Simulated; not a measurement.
# Pd3Ce, PBE: a self-consistent calculation at fixed positions

Program: an electronic-structure code (development build), plane waves with its own PAW datasets. The cell is a known structure type with other elements put in, at an estimated volume. It was generated, and needn't be a real material.

## Input

Lengths are in Å, energies in eV and positions fractional. Keys for the starting density, mixing and convergence are left out.

```yaml
crystal:
  lattice:
    - [4.096327, 0.0, 0.0]
    - [0.0, 4.096327, 0.0]
    - [0.0, 0.0, 4.096327]
  atoms:
    - { symbol: Pd, position: [0.0, 0.5, 0.5] }
    - { symbol: Pd, position: [0.5, 0.0, 0.5] }
    - { symbol: Pd, position: [0.5, 0.5, 0.0] }
    - { symbol: Ce, position: [0.0, 0.0, 0.0] }
kpoints:
  mp_grid: { grid: [5, 5, 5], shift: [0.5, 0.5, 0.5] }
magnetization:
  spin_polarized: false
scf:
  occupations: { method: fermi_dirac, width: 0.0349 }
  lower_state_search: "off"
hamiltonian:
  pseudopotentials: { kind: paw }
  xc: pbe
basis:
  ecutwfc: 420
```

## Result

- Free energy: -27497.3309 eV per cell, -6874.3327 eV per atom (its zero depends on the PAW datasets)
- Energy extrapolated to zero smearing: -27497.3213 eV per cell
- Valence electrons: 66
- k-points at the start of the run: 10
- Spin: not polarised

Electrons near each atom are the smooth valence density's integral over a sphere (radii in Å: Pd 1.40, Ce 1.40). The spheres may overlap, only waves up to 11 Å⁻¹ are summed, and the values aren't ionic charges.

| Atom | Electrons |
|---|---|
| Pd 1 | 17.38 |
| Pd 2 | 17.38 |
| Pd 3 | 17.38 |
| Ce 4 | 9.55 |

Long-wave Fourier components of the smooth valence density, as its integral over the cell times exp(-iG·r), in electrons:

| h k l | d, Å | Re | Im |
|---|---|---|---|
| 0 0 1 | 4.096 | -7.20 | 0.00 |
| 0 1 0 | 4.096 | -7.20 | 0.00 |
| 1 0 0 | 4.096 | -7.20 | 0.00 |
| 0 1 1 | 2.897 | -7.04 | 0.00 |
| 0 1 -1 | 2.897 | -7.04 | 0.00 |
| 1 0 1 | 2.897 | -7.04 | 0.00 |
| 1 0 -1 | 2.897 | -7.04 | 0.00 |
| 1 1 0 | 2.897 | -7.04 | 0.00 |
| 1 -1 0 | 2.897 | -7.04 | 0.00 |
| 1 1 1 | 2.365 | 30.3 | 0.00 |
| 1 1 -1 | 2.365 | 30.3 | 0.00 |
| 1 -1 1 | 2.365 | 30.3 | 0.00 |
| 1 -1 -1 | 2.365 | 30.3 | 0.00 |
| 0 0 2 | 2.048 | 24.6 | 0.00 |

This state isn't known to be the ground state.
